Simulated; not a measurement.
# Os2Cr2I2, LDA with spin-orbit coupling: a self-consistent calculation at fixed positions

Program: an electronic-structure code (development build), plane waves with its own PAW datasets. The cell is a known structure type with other elements put in, at an estimated volume. It was generated, and needn't be a real material.

## Input

Lengths are in Å, energies in eV and positions fractional. Keys for the starting density, mixing and convergence are left out.

```yaml
crystal:
  lattice:
    - [4.159552, 0.0, 0.0]
    - [0.0, 4.159552, 0.0]
    - [0.0, 0.0, 8.041229]
  atoms:
    - { symbol: Os, position: [0.0, 0.5, 0.2] }
    - { symbol: Os, position: [0.5, 0.0, 0.8] }
    - { symbol: Cr, position: [0.0, 0.0, 0.0] }
    - { symbol: Cr, position: [0.5, 0.5, 0.0] }
    - { symbol: I, position: [0.0, 0.5, 0.7] }
    - { symbol: I, position: [0.5, 0.0, 0.3] }
kpoints:
  mp_grid: { grid: [4, 4, 3], shift: [0.5, 0.5, 0.0] }
magnetization:
  noncollinear: true
  spin_orbit: true
scf:
  occupations: { method: fermi_dirac }
hamiltonian:
  pseudopotentials: { kind: paw_fr }
  xc: lda
total_charge: 1
basis:
  ecutwfc: 420
```

## Result

- Free energy: -43661.8882 eV per cell, -7276.9814 eV per atom (its zero depends on the PAW datasets)
- Energy extrapolated to zero smearing: -43661.7387 eV per cell
- Valence electrons: 93
- k-points at the start of the run: 6
- Spin: spinor wavefunctions, with every site's spin moment under 0.01 μB

Electrons near each atom are the smooth valence density's integral over a sphere (radii in Å: Os 1.40, Cr 1.40, I 1.40). The spheres may overlap, only waves up to 11 Å⁻¹ are summed, and the values aren't ionic charges.

| Atom | Electrons |
|---|---|
| Os 1 | 14.53 |
| Os 2 | 14.53 |
| Cr 3 | 13.22 |
| Cr 4 | 13.22 |
| I 5 | 14.91 |
| I 6 | 14.91 |

Long-wave Fourier components of the smooth valence density, as its integral over the cell times exp(-iG·r), in electrons:

| h k l | d, Å | Re | Im |
|---|---|---|---|
| 0 0 1 | 8.041 | 25.6 | 0.00 |
| 0 0 2 | 4.021 | -16.3 | 0.00 |
| 0 1 1 | 3.695 | 0.00 | -1.76 |
| 0 1 -1 | 3.695 | 0.00 | 1.76 |
| 1 0 1 | 3.695 | 0.00 | 1.76 |
| 1 0 -1 | 3.695 | 0.00 | -1.76 |
| 1 1 0 | 2.941 | -19.0 | 0.00 |
| 1 -1 0 | 2.941 | -19.0 | 0.00 |
| 0 1 2 | 2.891 | 0.00 | 21.9 |
| 0 1 -2 | 2.891 | 0.00 | -21.9 |
| 1 0 2 | 2.891 | 0.00 | -21.9 |
| 1 0 -2 | 2.891 | 0.00 | 21.9 |
| 1 1 1 | 2.762 | 18.1 | 0.00 |
| 1 1 -1 | 2.762 | 18.1 | 0.00 |

A later search on this cell and these settings reached a lower state, so the state above isn't the ground state.
